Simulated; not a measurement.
# Zr6Fe2, a composed functional: a self-consistent calculation at fixed positions

Program: an electronic-structure code (development build), plane waves with its own PAW datasets. The cell is a known structure type with other elements put in, at an estimated volume. It was generated, and needn't be a real material.

## Input

Lengths are in Å, energies in eV and positions fractional. Keys for the starting density, mixing and convergence are left out.

```yaml
crystal:
  lattice:
    - [3.267489, 0.0, 0.0]
    - [1.633745, -5.415838, 0.0]
    - [0.0, 0.0, -8.943128]
  atoms:
    - { symbol: Zr, position: [0.135, 0.73, 0.943] }
    - { symbol: Zr, position: [0.865, 0.27, 0.443] }
    - { symbol: Zr, position: [0.865, 0.27, 0.057] }
    - { symbol: Zr, position: [0.135, 0.73, 0.557] }
    - { symbol: Fe, position: [0.74, 0.52, 0.75] }
    - { symbol: Fe, position: [0.26, 0.48, 0.25] }
    - { symbol: Zr, position: [0.424, 0.152, 0.75] }
    - { symbol: Zr, position: [0.576, 0.848, 0.25] }
kpoints:
  mp_grid: { grid: [6, 4, 2], shift: [0.5, 0.0, 0.0] }
magnetization:
  spin_polarized: false
scf:
  occupations: { method: fermi_dirac }
  lower_state_search: "off"
hamiltonian:
  pseudopotentials: { kind: paw }
  xc: { exchange: rpbe, correlation: lda }
basis:
  ecutwfc: 420
```

## Result

- Free energy: -34438.4298 eV per cell, -4304.8037 eV per atom (its zero depends on the PAW datasets)
- Energy extrapolated to zero smearing: -34438.2685 eV per cell
- Valence electrons: 104
- k-points at the start of the run: 24
- Spin: not polarised

Electrons near each atom are the smooth valence density's integral over a sphere (radii in Å: Zr 1.40, Fe 1.40). The spheres may overlap, only waves up to 11 Å⁻¹ are summed, and the values aren't ionic charges.

| Atom | Electrons |
|---|---|
| Zr 1 | 10.16 |
| Zr 2 | 10.16 |
| Zr 3 | 10.16 |
| Zr 4 | 10.16 |
| Fe 5 | 16.04 |
| Fe 6 | 16.04 |
| Zr 7 | 10.16 |
| Zr 8 | 10.16 |

Long-wave Fourier components of the smooth valence density, as its integral over the cell times exp(-iG·r), in electrons:

| h k l | d, Å | Re | Im |
|---|---|---|---|
| 0 1 0 | 5.416 | -22.4 | 0.00 |
| 0 1 1 | 4.633 | -1.36 | 0.00 |
| 0 1 -1 | 4.633 | 1.36 | 0.00 |
| 0 0 2 | 4.472 | -18.8 | 0.00 |
| 0 1 2 | 3.448 | 14.0 | 0.00 |
| 0 1 -2 | 3.448 | 14.0 | 0.00 |
| 1 0 0 | 3.128 | 3.95 | 0.00 |
| 1 1 0 | 3.128 | 3.95 | 0.00 |
| 1 0 1 | 2.953 | -11.4 | 0.00 |
| 1 0 -1 | 2.953 | 11.4 | 0.00 |
| 1 1 1 | 2.953 | 11.4 | 0.00 |
| 1 1 -1 | 2.953 | -11.4 | 0.00 |
| 0 2 0 | 2.708 | -2.76 | 0.00 |
| 0 1 3 | 2.612 | -22.9 | 0.00 |

This state isn't known to be the ground state.
